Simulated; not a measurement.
# Ni2LiSnAgMgAs, a composed functional +U: a self-consistent calculation at fixed positions

Program: an electronic-structure code (development build), plane waves with its own PAW datasets. The cell is a stack of two films. It was generated, and needn't be a real material.

## Input

Lengths are in Å, energies in eV and positions fractional. Keys for the starting density, mixing and convergence are left out.

```yaml
crystal:
  lattice:
    - [4.320545, 0.005853, 0.008106]
    - [-2.165341, -3.737815, -0.002919]
    - [0.014525, -0.002345, 7.70903]
  atoms:
    - { symbol: Ni, position: [0.795117, 0.33132, 0.058553], spin: 2.0 }
    - { symbol: Ni, position: [0.190047, 0.064247, 0.256124], spin: 2.0 }
    - { symbol: Li, position: [0.466773, 0.687253, 0.158684], spin: 0.0 }
    - { symbol: Sn, position: [0.847584, 0.343911, 0.351889], spin: 0.0 }
    - { symbol: Ag, position: [0.808647, 0.231566, 0.699652], spin: 0.0 }
    - { symbol: Mg, position: [0.454741, 0.511762, 0.561702], spin: 0.0 }
    - { symbol: As, position: [0.138246, 0.854182, 0.805438], spin: 0.0 }
kpoints:
  mp_grid: { grid: [5, 5, 3], shift: [0.5, 0.0, 0.0] }
magnetization:
  spin_polarized: true
scf:
  occupations: { method: fermi_dirac }
hamiltonian:
  pseudopotentials: { kind: paw }
  xc: { exchange: r2scan, correlation: pbe }
  hubbard:
    projectors: all-electron-ortho-atomic
    sites: [{ species: Ni, l: d, u_eff: 2.32 }]
basis:
  ecutwfc: 500
```

## Result

- Free energy: -32323.6170 eV per cell, -4617.6596 eV per atom (its zero depends on the PAW datasets)
- Energy extrapolated to zero smearing: -32323.5882 eV per cell
- Valence electrons: 97
- k-points at the start of the run: 38
- Spin: collinear
- Total spin moment of the cell: about 1.9 μB

Electrons near each atom are the smooth valence density's integral over a sphere (radii in Å: Ni 1.38, Li 1.40, Sn 1.40, Ag 1.40, Mg 1.40, As 1.40). The spheres may overlap, only waves up to 11 Å⁻¹ are summed, and the values aren't ionic charges. The spin moments are the program's own, from other spheres that don't overlap.

| Atom | Electrons | Spin moment, μB |
|---|---|---|
| Ni 1 | 17.45 | 0.90 |
| Ni 2 | 17.49 | 0.96 |
| Li 3 | 2.93 | -0.01 |
| Sn 4 | 12.67 | 0.00 |
| Ag 5 | 18.33 | 0.00 |
| Mg 6 | 9.00 | 0.00 |
| As 7 | 14.08 | -0.01 |

Long-wave Fourier components of the smooth valence density, as its integral over the cell times exp(-iG·r), in electrons:

| h k l | d, Å | Re | Im |
|---|---|---|---|
| 0 0 1 | 7.709 | -0.09 | -2.26 |
| 0 0 2 | 3.854 | -22.8 | -8.12 |
| 1 -1 0 | 3.744 | -21.3 | -13.4 |
| 1 0 0 | 3.736 | 18.4 | 10.5 |
| 0 1 0 | 3.735 | 1.14 | -29.7 |
| 1 -1 1 | 3.372 | -17.8 | -18.8 |
| 1 0 1 | 3.366 | 0.52 | 3.19 |
| 1 -1 -1 | 3.364 | -4.69 | -0.51 |
| 0 1 1 | 3.362 | -5.84 | -0.35 |
| 0 1 -1 | 3.360 | 14.2 | 1.72 |
| 1 0 -1 | 3.357 | 13.1 | 4.53 |
| 1 -1 2 | 2.690 | 8.77 | 12.7 |
| 1 0 2 | 2.687 | -2.25 | 24.2 |
| 0 1 2 | 2.683 | -36.2 | 11.1 |

This state isn't known to be the ground state.
